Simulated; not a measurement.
# Th4, a composed functional: a self-consistent calculation at fixed positions

Program: an electronic-structure code (development build), plane waves with its own PAW datasets. The cell is strained, with displaced atoms. It was generated, and needn't be a real material.

## Input

Lengths are in Å, energies in eV and positions fractional. Keys for the starting density, mixing and convergence are left out.

```yaml
crystal:
  lattice:
    - [-4.427558, 0.170516, 4.170122]
    - [4.326953, 0.09017, 4.069517]
    - [-0.040173, 4.190812, 0.130343]
  atoms:
    - { symbol: Th, position: [0.008691, 0.98933, 0.010524] }
    - { symbol: Th, position: [0.013101, 0.514757, 0.509456] }
    - { symbol: Th, position: [0.507574, 0.999403, 0.493181] }
    - { symbol: Th, position: [0.496248, 0.491266, 0.005363] }
kpoints:
  mp_grid: { grid: [2, 2, 3], shift: [0, 0, 0] }
magnetization:
  spin_polarized: false
scf:
  occupations: { method: fermi_dirac }
hamiltonian:
  pseudopotentials: { kind: paw }
  xc: { exchange: pbe, correlation: pbe, exx: { coeff: 0.306 } }
basis:
  ecutwfc: 420
```

## Result

The hybrid ran on the mesh above. Its free energy and density were then corrected to a 3×3×4 mesh, by adding the change that a PBE run showed between the two meshes.

- Free energy: -52927.3778 eV per cell, -13231.8445 eV per atom (its zero depends on the PAW datasets)
- Valence electrons: 48
- k-points at the start of the run: 8
- Spin: not polarised

Electrons near each atom are the smooth valence density's integral over a sphere (radii in Å: Th 1.40). The spheres may overlap, only waves up to 11 Å⁻¹ are summed, and the values aren't ionic charges.

| Atom | Electrons |
|---|---|
| Th 1 | 8.45 |
| Th 2 | 8.44 |
| Th 3 | 8.44 |
| Th 4 | 8.44 |

Long-wave Fourier components of the smooth valence density, as its integral over the cell times exp(-iG·r), in electrons:

| h k l | d, Å | Re | Im |
|---|---|---|---|
| 1 0 0 | 6.063 | -0.03 | -1.02 |
| 0 1 0 | 5.927 | 0.04 | 0.96 |
| 1 -1 0 | 4.376 | -0.05 | -0.77 |
| 0 0 1 | 4.184 | 0.01 | -0.53 |
| 1 1 0 | 4.113 | 0.08 | 1.96 |
| 1 0 1 | 3.541 | 0.02 | 0.14 |
| 0 1 1 | 3.473 | -0.06 | -1.08 |
| 0 1 -1 | 3.366 | -0.03 | 0.17 |
| 1 0 -1 | 3.354 | 0.00 | -0.49 |
| 1 -1 1 | 3.051 | 15.0 | -1.17 |
| 2 0 0 | 3.032 | 14.9 | -1.20 |
| 1 1 1 | 3.029 | 14.8 | -0.90 |
| 1 -1 -1 | 2.998 | 14.5 | -0.29 |
| 0 2 0 | 2.963 | 14.1 | 0.23 |

This state isn't known to be the ground state.
